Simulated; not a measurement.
# LaHg2, r2SCAN: a self-consistent calculation at fixed positions

Program: an electronic-structure code (development build), plane waves with its own PAW datasets. The cell is strained, with displaced atoms. It was generated, and needn't be a real material.

## Input

Lengths are in Å, energies in eV and positions fractional. Keys for the starting density, mixing and convergence are left out.

```yaml
crystal:
  lattice:
    - [2.458676, 4.512208, -0.092558]
    - [-2.410362, 4.484314, 0.07823]
    - [-0.125387, -0.006073, 3.726535]
  atoms:
    - { symbol: La, position: [0.06118, 0.976323, 0.994114] }
    - { symbol: Hg, position: [0.235992, 0.338369, 0.404198] }
    - { symbol: Hg, position: [0.685621, 0.617025, 0.516681] }
kpoints:
  mp_grid: { grid: [4, 4, 5], shift: [0.5, 0.0, 0.5] }
magnetization:
  spin_polarized: false
scf:
  occupations: { method: methfessel_paxton, width: 0.0615 }
  lower_state_search: "off"
hamiltonian:
  pseudopotentials: { kind: paw }
  xc: r2scan
basis:
  ecutwfc: 500
```

## Result

- Free energy: -33920.7247 eV per cell, -11306.9082 eV per atom (its zero depends on the PAW datasets)
- Energy extrapolated to zero smearing: -33920.7246 eV per cell
- Valence electrons: 51
- k-points at the start of the run: 40
- Spin: not polarised

Electrons near each atom are the smooth valence density's integral over a sphere (radii in Å: La 1.40, Hg 1.40). The spheres may overlap, only waves up to 11 Å⁻¹ are summed, and the values aren't ionic charges.

| Atom | Electrons |
|---|---|
| La 1 | 8.21 |
| Hg 2 | 18.84 |
| Hg 3 | 18.81 |

Long-wave Fourier components of the smooth valence density, as its integral over the cell times exp(-iG·r), in electrons:

| h k l | d, Å | Re | Im |
|---|---|---|---|
| 1 1 0 | 4.498 | -13.1 | -9.54 |
| 1 0 0 | 4.296 | 1.03 | -3.66 |
| 0 1 0 | 4.257 | -13.6 | -1.88 |
| 0 0 1 | 3.720 | -21.2 | -6.56 |
| 1 0 -1 | 2.902 | 15.3 | -1.53 |
| 0 1 1 | 2.886 | 11.1 | 3.71 |
| 1 1 -1 | 2.870 | 11.9 | 0.24 |
| 1 1 1 | 2.863 | 20.5 | 11.8 |
| 1 0 1 | 2.730 | -0.80 | -3.24 |
| 0 1 -1 | 2.723 | 23.0 | -1.78 |
| 2 1 0 | 2.565 | 17.0 | 9.02 |
| 1 2 0 | 2.540 | 21.1 | 10.4 |
| 1 -1 0 | 2.430 | 19.4 | 0.51 |
| 2 2 0 | 2.249 | 0.09 | -2.71 |

This state isn't known to be the ground state.
